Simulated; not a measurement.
# Na4Mg2Pb2, r2SCAN with spin-orbit coupling: a self-consistent calculation at fixed positions

Program: an electronic-structure code (development build), plane waves with its own PAW datasets. The cell is strained, with displaced atoms. It was generated, and needn't be a real material.

## Input

Lengths are in Å, energies in eV and positions fractional. Keys for the starting density, mixing and convergence are left out.

```yaml
crystal:
  lattice:
    - [5.267428, -0.098407, 0.09109]
    - [-2.718937, 4.564015, 0.008518]
    - [0.181306, 0.124254, 9.917248]
  atoms:
    - { symbol: Na, position: [0.320808, 0.653293, 0.540408] }
    - { symbol: Na, position: [0.68537, 0.337703, 0.105149] }
    - { symbol: Na, position: [0.237633, 0.645604, 0.961338] }
    - { symbol: Na, position: [0.670582, 0.324919, 0.40008] }
    - { symbol: Mg, position: [0.000412, 0.934456, 0.232686] }
    - { symbol: Mg, position: [0.069093, 0.072413, 0.760286] }
    - { symbol: Pb, position: [0.32837, 0.675329, 0.251479] }
    - { symbol: Pb, position: [0.626805, 0.310048, 0.754382] }
kpoints:
  mp_grid: { grid: [4, 4, 2], shift: [0.0, 0.5, 0.5] }
magnetization:
  noncollinear: true
  spin_orbit: true
scf:
  occupations: { method: methfessel_paxton, width: 0.1012 }
hamiltonian:
  pseudopotentials: { kind: paw_fr }
  xc: r2scan
basis:
  ecutwfc: 500
```

## Result

- Free energy: -33582.3657 eV per cell, -4197.7957 eV per atom (its zero depends on the PAW datasets)
- Energy extrapolated to zero smearing: -33582.3655 eV per cell
- Valence electrons: 84
- k-points at the start of the run: 16
- Spin: spinor wavefunctions, with every site's spin moment under 0.01 μB

Electrons near each atom are the smooth valence density's integral over a sphere (radii in Å: Na 1.40, Mg 1.40, Pb 1.40). The spheres may overlap, only waves up to 11 Å⁻¹ are summed, and the values aren't ionic charges.

| Atom | Electrons |
|---|---|
| Na 1 | 8.26 |
| Na 2 | 8.29 |
| Na 3 | 8.27 |
| Na 4 | 8.26 |
| Mg 5 | 8.82 |
| Mg 6 | 8.86 |
| Pb 7 | 12.26 |
| Pb 8 | 12.18 |

Long-wave Fourier components of the smooth valence density, as the integral over the cell of the density times exp(-iG·r), in electrons:

| h k l | d, Å | Re | Im |
|---|---|---|---|
| 0 0 1 | 9.910 | 1.75 | -6.02 |
| 0 0 2 | 4.955 | -20.7 | -0.22 |
| 1 -1 0 | 4.623 | -13.5 | -5.89 |
| 0 1 0 | 4.511 | -10.1 | -1.64 |
| 1 0 0 | 4.472 | -5.95 | -6.02 |
| 1 -1 1 | 4.220 | 2.99 | 2.27 |
| 1 -1 -1 | 4.160 | -5.24 | -7.87 |
| 0 1 1 | 4.146 | 14.7 | 2.91 |
| 1 0 1 | 4.144 | 4.23 | -0.28 |
| 0 1 -1 | 4.067 | -13.3 | -2.96 |
| 1 0 -1 | 4.011 | 6.23 | -0.80 |
| 1 -1 2 | 3.412 | -15.3 | 7.30 |
| 1 0 2 | 3.394 | -7.08 | -3.52 |
| 0 1 2 | 3.379 | -13.7 | 6.72 |

This state isn't known to be the ground state.
